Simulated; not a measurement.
# Cu2Hg4Ti2, PBE: a self-consistent calculation at fixed positions

Program: an electronic-structure code (development build), plane waves with its own PAW datasets. The cell is strained, with displaced atoms. It was generated, and needn't be a real material.

## Input

Lengths are in Å, energies in eV and positions fractional. Keys for the starting density, mixing and convergence are left out.

```yaml
crystal:
  lattice:
    - [-3.059792, 0.025728, 3.120111]
    - [3.177562, 0.047681, 3.237881]
    - [0.021953, 6.397252, 0.073409]
  atoms:
    - { symbol: Cu, position: [0.021952, 0.013561, 0.448423] }
    - { symbol: Cu, position: [0.498603, 0.484229, 0.003911] }
    - { symbol: Hg, position: [0.941403, 0.509544, 0.730677] }
    - { symbol: Hg, position: [0.540535, 0.995809, 0.253314] }
    - { symbol: Hg, position: [0.978167, 0.029825, 0.027541] }
    - { symbol: Hg, position: [0.497971, 0.528959, 0.485636] }
    - { symbol: Ti, position: [0.966875, 0.509206, 0.262592] }
    - { symbol: Ti, position: [0.519636, 0.996355, 0.768072] }
kpoints:
  mp_grid: { grid: [4, 4, 3], shift: [0.0, 0.5, 0.5] }
magnetization:
  spin_polarized: false
scf:
  occupations: { method: fermi_dirac }
  lower_state_search: "off"
hamiltonian:
  pseudopotentials: { kind: paw }
  xc: pbe
basis:
  ecutwfc: 420
```

## Result

- Free energy: -73499.2844 eV per cell, -9187.4105 eV per atom (its zero depends on the PAW datasets)
- Energy extrapolated to zero smearing: -73499.2034 eV per cell
- Valence electrons: 142
- k-points at the start of the run: 24
- Spin: not polarised

Electrons near each atom are the smooth valence density's integral over a sphere (radii in Å: Cu 1.40, Hg 1.40, Ti 1.40). The spheres may overlap, only waves up to 11 Å⁻¹ are summed, and the values aren't ionic charges.

| Atom | Electrons |
|---|---|
| Cu 1 | 18.80 |
| Cu 2 | 18.65 |
| Hg 3 | 18.86 |
| Hg 4 | 19.13 |
| Hg 5 | 19.08 |
| Hg 6 | 19.08 |
| Ti 7 | 11.14 |
| Ti 8 | 10.81 |

Long-wave Fourier components of the smooth valence density, as its integral over the cell times exp(-iG·r), in electrons:

| h k l | d, Å | Re | Im |
|---|---|---|---|
| 0 0 1 | 6.396 | -1.43 | -10.9 |
| 0 1 0 | 4.535 | 0.00 | -1.02 |
| 1 0 0 | 4.369 | -0.92 | 12.2 |
| 0 1 1 | 3.736 | -0.21 | -23.6 |
| 0 1 -1 | 3.663 | 1.42 | 12.1 |
| 1 0 1 | 3.627 | -6.38 | 8.33 |
| 1 0 -1 | 3.589 | -4.09 | -1.71 |
| 0 0 2 | 3.198 | 11.3 | 6.63 |
| 1 1 0 | 3.177 | 15.1 | -5.96 |
| 1 -1 0 | 3.117 | 15.7 | 1.82 |
| 1 1 1 | 2.871 | 5.72 | -1.06 |
| 1 1 -1 | 2.820 | -0.86 | 13.9 |
| 1 -1 -1 | 2.809 | -4.41 | 8.88 |
| 1 -1 1 | 2.795 | 7.31 | -5.59 |

This state isn't known to be the ground state.
